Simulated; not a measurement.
# Ca2S2O8, a composed functional: a self-consistent calculation at fixed positions

Program: an electronic-structure code (development build), plane waves with its own PAW datasets. The cell is a slab in vacuum. It was generated, and needn't be a real material.

## Input

Lengths are in Å, energies in eV and positions fractional. Keys for the starting density, mixing and convergence are left out.

```yaml
crystal:
  lattice:
    - [7.165081, 0.0, 0.0]
    - [-0.023181, -4.743947, 0.0]
    - [0.0, 0.0, 20.55543822]
  atoms:
    - { symbol: Ca, position: [0.246965, 0.313148, 0.46033862] }
    - { symbol: Ca, position: [0.75089, 0.548076, 0.54286396] }
    - { symbol: S, position: [0.725883, 0.130501, 0.41929314] }
    - { symbol: S, position: [0.246951, 0.712305, 0.58648413] }
    - { symbol: O, position: [0.730085, 0.07004, 0.57555902] }
    - { symbol: O, position: [0.735585, 0.806827, 0.42853931] }
    - { symbol: O, position: [0.280763, 0.778512, 0.41351587] }
    - { symbol: O, position: [0.250321, 0.065795, 0.57133916] }
    - { symbol: O, position: [0.899687, 0.260085, 0.45824033] }
    - { symbol: O, position: [0.564434, 0.25839, 0.45500848] }
    - { symbol: O, position: [0.404564, 0.6395, 0.55676585] }
    - { symbol: O, position: [0.087803, 0.609943, 0.54202374] }
kpoints:
  mp_grid: { grid: [3, 4, 1], shift: [0.0, 0.5, 0.0] }
magnetization:
  spin_polarized: false
scf:
  occupations: { method: fermi_dirac, width: 0.1356 }
  lower_state_search: "off"
hamiltonian:
  pseudopotentials: { kind: paw }
  xc: { exchange: r2scan, correlation: pbe }
efield:
  axis: 3
  dipole_correction: true
basis:
  ecutwfc: 500
```

## Result

- Free energy: -9995.9764 eV per cell, -832.9980 eV per atom (its zero depends on the PAW datasets)
- Energy extrapolated to zero smearing: -9995.5868 eV per cell
- Valence electrons: 80
- k-points at the start of the run: 6
- Spin: not polarised

Electrons near each atom are the smooth valence density's integral over a sphere (radii in Å: Ca 1.40, S 1.32, O 0.95). The spheres may overlap, only waves up to 11 Å⁻¹ are summed, and the values aren't ionic charges.

| Atom | Electrons |
|---|---|
| Ca 1 | 8.34 |
| Ca 2 | 8.33 |
| S 3 | 7.80 |
| S 4 | 8.52 |
| O 5 | 5.35 |
| O 6 | 5.78 |
| O 7 | 5.32 |
| O 8 | 5.62 |
| O 9 | 5.78 |
| O 10 | 5.92 |
| O 11 | 6.18 |
| O 12 | 5.88 |

Long-wave Fourier components of the smooth valence density, as the integral over the cell of the density times exp(-iG·r), in electrons:

| h k l | d, Å | Re | Im |
|---|---|---|---|
| 0 0 1 | 20.555 | -73.1 | 0.43 |
| 0 0 2 | 10.278 | 54.6 | -0.82 |
| 1 0 0 | 7.165 | -3.26 | -0.69 |
| 0 0 3 | 6.852 | -29.7 | 1.10 |
| 1 0 1 | 6.766 | 6.09 | 1.07 |
| 1 0 -1 | 6.766 | -0.71 | -0.43 |
| 1 0 2 | 5.878 | -6.77 | -0.71 |
| 1 0 -2 | 5.878 | 4.45 | 1.84 |
| 0 0 4 | 5.139 | 4.81 | -1.23 |
| 1 0 3 | 4.952 | 5.12 | 0.01 |
| 1 0 -3 | 4.952 | -6.88 | -2.95 |
| 0 1 0 | 4.744 | -3.58 | -0.91 |
| 0 1 1 | 4.622 | 0.71 | -0.12 |
| 0 1 -1 | 4.622 | 8.07 | 3.60 |

This state isn't known to be the ground state.
